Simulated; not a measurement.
# Ga4Li4S8, a composed functional: a self-consistent calculation at fixed positions

Program: an electronic-structure code (development build), plane waves with its own PAW datasets. The cell is a slab in vacuum. It was generated, and needn't be a real material.

## Input

Lengths are in Å, energies in eV and positions fractional. Keys for the starting density, mixing and convergence are left out.

```yaml
crystal:
  lattice:
    - [5.845692, 0.0, 0.0]
    - [0.130133, 6.708558, 0.0]
    - [0.0, 0.0, 23.42621731]
  atoms:
    - { symbol: Ga, position: [0.599436, 0.031083, 0.63071964] }
    - { symbol: Ga, position: [0.133201, 0.914944, 0.36709039] }
    - { symbol: Ga, position: [0.125163, 0.41578, 0.45084866] }
    - { symbol: Ga, position: [0.604844, 0.538005, 0.54328829] }
    - { symbol: Li, position: [0.109531, 0.377506, 0.63348771] }
    - { symbol: Li, position: [0.610052, 0.569168, 0.36536459] }
    - { symbol: Li, position: [0.594618, 0.06953, 0.45427408] }
    - { symbol: Li, position: [0.109911, 0.880104, 0.54452798] }
    - { symbol: S, position: [0.969921, 0.036569, 0.63715866] }
    - { symbol: S, position: [0.477498, 0.934741, 0.36284134] }
    - { symbol: S, position: [0.491736, 0.416162, 0.45728556] }
    - { symbol: S, position: [0.974438, 0.542853, 0.54126389] }
    - { symbol: S, position: [0.493069, 0.882459, 0.5462835] }
    - { symbol: S, position: [0.000253, 0.085497, 0.45145506] }
    - { symbol: S, position: [0.00557, 0.593497, 0.37067431] }
    - { symbol: S, position: [0.49384, 0.35508, 0.62908936] }
kpoints:
  mp_grid: { grid: [3, 3, 1], shift: [0.5, 0.5, 0.0] }
magnetization:
  spin_polarized: false
scf:
  occupations: { method: fermi_dirac }
  lower_state_search: "off"
hamiltonian:
  pseudopotentials: { kind: paw }
  xc: { exchange: { pbe: 0.77, rpw86: 0.23 }, correlation: pbesol }
efield:
  axis: 3
  dipole_correction: true
basis:
  ecutwfc: 420
```

## Result

- Free energy: -23281.2713 eV per cell, -1455.0795 eV per atom (its zero depends on the PAW datasets)
- Energy extrapolated to zero smearing: -23281.2702 eV per cell
- Valence electrons: 112
- k-points at the start of the run: 5
- Spin: not polarised

Electrons near each atom are the smooth valence density's integral over a sphere (radii in Å: Ga 1.40, Li 1.40, S 1.32). The spheres may overlap, only waves up to 11 Å⁻¹ are summed, and the values aren't ionic charges.

| Atom | Electrons |
|---|---|
| Ga 1 | 12.18 |
| Ga 2 | 12.29 |
| Ga 3 | 12.28 |
| Ga 4 | 12.26 |
| Li 5 | 2.78 |
| Li 6 | 2.67 |
| Li 7 | 2.86 |
| Li 8 | 2.91 |
| S 9 | 5.32 |
| S 10 | 5.46 |
| S 11 | 5.51 |
| S 12 | 5.45 |
| S 13 | 5.37 |
| S 14 | 5.33 |
| S 15 | 5.36 |
| S 16 | 5.35 |

Long-wave Fourier components of the smooth valence density, as its integral over the cell times exp(-iG·r), in electrons:

| h k l | d, Å | Re | Im |
|---|---|---|---|
| 0 0 1 | 23.426 | -90.4 | -0.72 |
| 0 0 2 | 11.713 | 40.0 | 0.98 |
| 0 0 3 | 7.809 | 7.41 | -0.68 |
| 0 1 0 | 6.709 | 1.38 | -0.21 |
| 0 1 1 | 6.449 | 14.2 | 2.85 |
| 0 1 -1 | 6.449 | -4.88 | -0.92 |
| 0 0 4 | 5.857 | -26.9 | 0.16 |
| 1 0 0 | 5.845 | -2.72 | -2.90 |
| 0 1 2 | 5.821 | -26.9 | -4.86 |
| 0 1 -2 | 5.821 | -8.71 | -0.24 |
| 1 0 1 | 5.671 | -11.5 | -11.2 |
| 1 0 -1 | 5.671 | 16.1 | 15.3 |
| 1 0 2 | 5.230 | 18.9 | 20.3 |
| 1 0 -2 | 5.230 | -21.6 | -20.6 |

This state isn't known to be the ground state.
